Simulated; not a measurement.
# Gd2In2Au4, PBE: a self-consistent calculation at fixed positions

Program: an electronic-structure code (development build), plane waves with its own PAW datasets. The cell matches entry 1510413 of the Crystallography Open Database, at 0.992 times its volume per atom.

## Input

Lengths are in Å, energies in eV and positions fractional. Keys for the starting density, mixing and convergence are left out.

```yaml
crystal:
  lattice:
    - [3.46112231, 6.92224462, 3.46112231]
    - [3.46112231, 0.0, 3.46112231]
    - [-3.46112231, 0.0, 3.46112231]
  atoms:
    - { symbol: Gd, position: [0.0, 0.5, 0.5] }
    - { symbol: Gd, position: [0.5, 0.5, 0.0] }
    - { symbol: In, position: [0.0, 0.0, 0.0] }
    - { symbol: In, position: [0.5, 0.0, 0.5] }
    - { symbol: Au, position: [0.25, 0.25, 0.0] }
    - { symbol: Au, position: [0.75, 0.25, 0.5] }
    - { symbol: Au, position: [0.25, 0.75, 0.5] }
    - { symbol: Au, position: [0.75, 0.75, 0.0] }
kpoints:
  mp_grid: { grid: [3, 5, 4], shift: [0.0, 0.5, 0.5] }
magnetization:
  spin_polarized: true
scf:
  occupations: { method: fermi_dirac }
hamiltonian:
  pseudopotentials: { kind: paw }
  xc: pbe
basis:
  ecutwfc: 420
```

## Result

- Free energy: -82463.0080 eV per cell, -10307.8760 eV per atom (its zero depends on the PAW datasets)
- Energy extrapolated to zero smearing: -82462.9398 eV per cell
- Valence electrons: 138
- k-points at the start of the run: 16
- Spin: collinear
- Total spin moment of the cell: about 14.2 μB

Electrons near each atom are the smooth valence density's integral over a sphere (radii in Å: Gd 1.40, In 1.40, Au 1.40). The spheres may overlap, only waves up to 11 Å⁻¹ are summed, and the values aren't ionic charges. The spin moments are the program's own, from other spheres that don't overlap.

| Atom | Electrons | Spin moment, μB |
|---|---|---|
| Gd 1 | 15.79 | 6.94 |
| Gd 2 | 15.79 | 6.94 |
| In 3 | 11.48 | -0.01 |
| In 4 | 11.48 | -0.01 |
| Au 5 | 17.92 | 0.00 |
| Au 6 | 17.92 | 0.00 |
| Au 7 | 17.92 | 0.00 |
| Au 8 | 17.92 | 0.00 |

Long-wave Fourier components of the smooth valence density, as its integral over the cell times exp(-iG·r), in electrons:

| h k l | d, Å | Re | Im |
|---|---|---|---|
| 0 1 0 | 3.997 | -6.94 | 0.00 |
| 1 0 1 | 3.997 | -6.94 | 0.00 |
| 1 0 -1 | 3.997 | -6.94 | 0.00 |
| 2 1 0 | 3.997 | -6.93 | 0.00 |
| 1 1 1 | 3.461 | -12.3 | 0.00 |
| 1 1 -1 | 3.461 | -12.3 | 0.00 |
| 2 0 0 | 3.461 | -12.3 | 0.00 |
| 0 0 2 | 2.447 | 67.0 | 0.00 |
| 1 -1 1 | 2.447 | 67.0 | 0.00 |
| 1 -1 -1 | 2.447 | 67.0 | 0.00 |
| 2 2 0 | 2.447 | 67.0 | 0.00 |
| 3 1 1 | 2.447 | 67.0 | 0.00 |
| 3 1 -1 | 2.447 | 67.0 | 0.00 |
| 1 2 1 | 2.087 | -3.81 | 0.00 |

This state isn't known to be the ground state.
